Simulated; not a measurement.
# O2Ni2, a composed functional: a self-consistent calculation at fixed positions

Program: an electronic-structure code (development build), plane waves with its own PAW datasets. The cell is strained, with displaced atoms. It was generated, and needn't be a real material.

## Input

Lengths are in Å, energies in eV and positions fractional. Keys for the starting density, mixing and convergence are left out.

```yaml
crystal:
  lattice:
    - [-2.038187, 0.02907, 2.13082]
    - [2.059784, 0.020203, 2.152417]
    - [-0.008867, 4.399847, 0.049273]
  atoms:
    - { symbol: O, position: [0.006633, 0.973117, 0.493032] }
    - { symbol: O, position: [0.488909, 0.493859, 0.007671] }
    - { symbol: Ni, position: [0.981517, 0.019152, 0.995964], spin: 2.0 }
    - { symbol: Ni, position: [0.501762, 0.501184, 0.502743], spin: 2.0 }
kpoints:
  mp_grid: { grid: [6, 6, 4], shift: [0, 0, 0] }
magnetization:
  spin_polarized: true
scf:
  occupations: { method: gaussian, width: 0.137 }
hamiltonian:
  pseudopotentials: { kind: paw }
  xc:
    exchange: hjs_pbesol
    correlation: pbesol
    exx: { coeff: 0.34, omega: 0.186 }
basis:
  ecutwfc: 420
```

## Result

- Free energy: -12759.9772 eV per cell, -3189.9943 eV per atom (its zero depends on the PAW datasets)
- Energy extrapolated to zero smearing: -12759.9772 eV per cell
- Valence electrons: 48
- k-points at the start of the run: 76
- Spin: collinear
- Total spin moment of the cell: about 4.0 μB

Electrons near each atom are the smooth valence density's integral over a sphere (radii in Å: O 0.95, Ni 1.38). The spheres may overlap, only waves up to 11 Å⁻¹ are summed, and the values aren't ionic charges. The spin moments are the program's own, from other spheres that don't overlap.

| Atom | Electrons | Spin moment, μB |
|---|---|---|
| O 1 | 5.75 | 0.21 |
| O 2 | 5.75 | 0.21 |
| Ni 3 | 17.44 | 1.73 |
| Ni 4 | 17.45 | 1.73 |

Long-wave Fourier components of the smooth valence density, as its integral over the cell times exp(-iG·r), in electrons:

| h k l | d, Å | Re | Im |
|---|---|---|---|
| 0 0 1 | 4.399 | 0.00 | 0.16 |
| 0 1 0 | 2.976 | -0.16 | -0.92 |
| 1 0 0 | 2.945 | -0.08 | 1.19 |
| 0 1 1 | 2.480 | 16.6 | -2.26 |
| 1 0 1 | 2.469 | 16.4 | 1.28 |
| 0 1 -1 | 2.451 | 16.4 | -2.47 |
| 1 0 -1 | 2.426 | 16.4 | 1.04 |
| 0 0 2 | 2.200 | 29.3 | 0.15 |
| 1 1 0 | 2.141 | 28.6 | 0.52 |
| 1 -1 0 | 2.049 | 27.2 | 1.92 |
| 1 1 1 | 1.943 | 0.04 | 0.27 |
| 1 1 -1 | 1.908 | -0.03 | -0.08 |
| 1 -1 1 | 1.860 | -0.30 | 3.16 |
| 1 -1 -1 | 1.854 | -0.14 | 2.82 |

This state isn't known to be the ground state.
